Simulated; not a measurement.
# Sn3Nb3Rh3Sb2Ni4Mg2, PBE: a self-consistent calculation at fixed positions

Program: an electronic-structure code (development build), plane waves with its own PAW datasets. The cell is a stack of two films. It was generated, and needn't be a real material.

## Input

Lengths are in Å, energies in eV and positions fractional. Keys for the starting density, mixing and convergence are left out.

```yaml
crystal:
  lattice:
    - [4.143521, -0.018592, 0.082825]
    - [2.055659, 3.913221, 0.071206]
    - [0.358605, 0.148951, 18.673704]
  atoms:
    - { symbol: Sn, position: [0.351395, 0.278305, 0.102925] }
    - { symbol: Sn, position: [0.738783, 0.617734, 0.278516] }
    - { symbol: Sn, position: [0.118293, 0.932112, 0.476157] }
    - { symbol: Nb, position: [0.046264, 0.95901, 0.049308] }
    - { symbol: Nb, position: [0.329167, 0.254374, 0.249076] }
    - { symbol: Nb, position: [0.751042, 0.605211, 0.417898] }
    - { symbol: Rh, position: [0.758641, 0.566627, 0.15096] }
    - { symbol: Rh, position: [0.022374, 0.926316, 0.326411] }
    - { symbol: Rh, position: [0.388274, 0.278901, 0.531814] }
    - { symbol: Sb, position: [0.737213, 0.356957, 0.771574] }
    - { symbol: Sb, position: [0.002602, 0.72419, 0.941077] }
    - { symbol: Ni, position: [0.397127, 0.029579, 0.711511] }
    - { symbol: Ni, position: [0.746275, 0.312952, 0.899034] }
    - { symbol: Ni, position: [0.749846, 0.270738, 0.62751] }
    - { symbol: Ni, position: [0.09392, 0.672012, 0.813639] }
    - { symbol: Mg, position: [0.114998, 0.654057, 0.67282] }
    - { symbol: Mg, position: [0.435552, 0.98767, 0.854335] }
kpoints:
  mp_grid: { grid: [5, 5, 1], shift: [0.0, 0.5, 0.5] }
magnetization:
  spin_polarized: false
scf:
  occupations: { method: fermi_dirac }
  lower_state_search: "off"
hamiltonian:
  pseudopotentials: { kind: paw }
  xc: pbe
basis:
  ecutwfc: 420
```

## Result

- Free energy: -91105.7100 eV per cell, -5359.1594 eV per atom (its zero depends on the PAW datasets)
- Energy extrapolated to zero smearing: -91105.4814 eV per cell
- Valence electrons: 254
- k-points at the start of the run: 13
- Spin: not polarised

Electrons near each atom are the smooth valence density's integral over a sphere (radii in Å: Sn 1.40, Nb 1.40, Rh 1.40, Sb 1.40, Ni 1.38, Mg 1.40). The spheres may overlap, only waves up to 11 Å⁻¹ are summed, and the values aren't ionic charges.

| Atom | Electrons |
|---|---|
| Sn 1 | 12.87 |
| Sn 2 | 13.29 |
| Sn 3 | 12.60 |
| Nb 4 | 11.54 |
| Nb 5 | 11.64 |
| Nb 6 | 11.32 |
| Rh 7 | 16.54 |
| Rh 8 | 16.48 |
| Rh 9 | 16.16 |
| Sb 10 | 13.41 |
| Sb 11 | 13.62 |
| Ni 12 | 17.61 |
| Ni 13 | 17.92 |
| Ni 14 | 17.53 |
| Ni 15 | 17.98 |
| Mg 16 | 9.23 |
| Mg 17 | 9.41 |

Long-wave Fourier components of the smooth valence density, as its integral over the cell times exp(-iG·r), in electrons:

| h k l | d, Å | Re | Im |
|---|---|---|---|
| 0 0 1 | 18.661 | 3.41 | 21.7 |
| 0 0 2 | 9.331 | -25.7 | 8.83 |
| 0 0 3 | 6.220 | -11.2 | 1.87 |
| 0 0 4 | 4.665 | -9.58 | -5.21 |
| 0 1 0 | 3.922 | -6.31 | -10.9 |
| 0 1 1 | 3.850 | 5.09 | 13.2 |
| 0 1 -1 | 3.826 | -25.5 | 3.30 |
| 0 0 5 | 3.732 | -39.6 | -8.79 |
| 1 0 0 | 3.676 | 16.5 | 11.1 |
| 1 1 0 | 3.648 | 10.3 | 7.06 |
| 0 1 2 | 3.636 | -23.6 | -1.99 |
| 1 0 1 | 3.625 | 13.7 | 0.55 |
| 1 1 1 | 3.609 | -18.5 | 22.4 |
| 0 1 -2 | 3.595 | 40.6 | -12.2 |

This state isn't known to be the ground state.
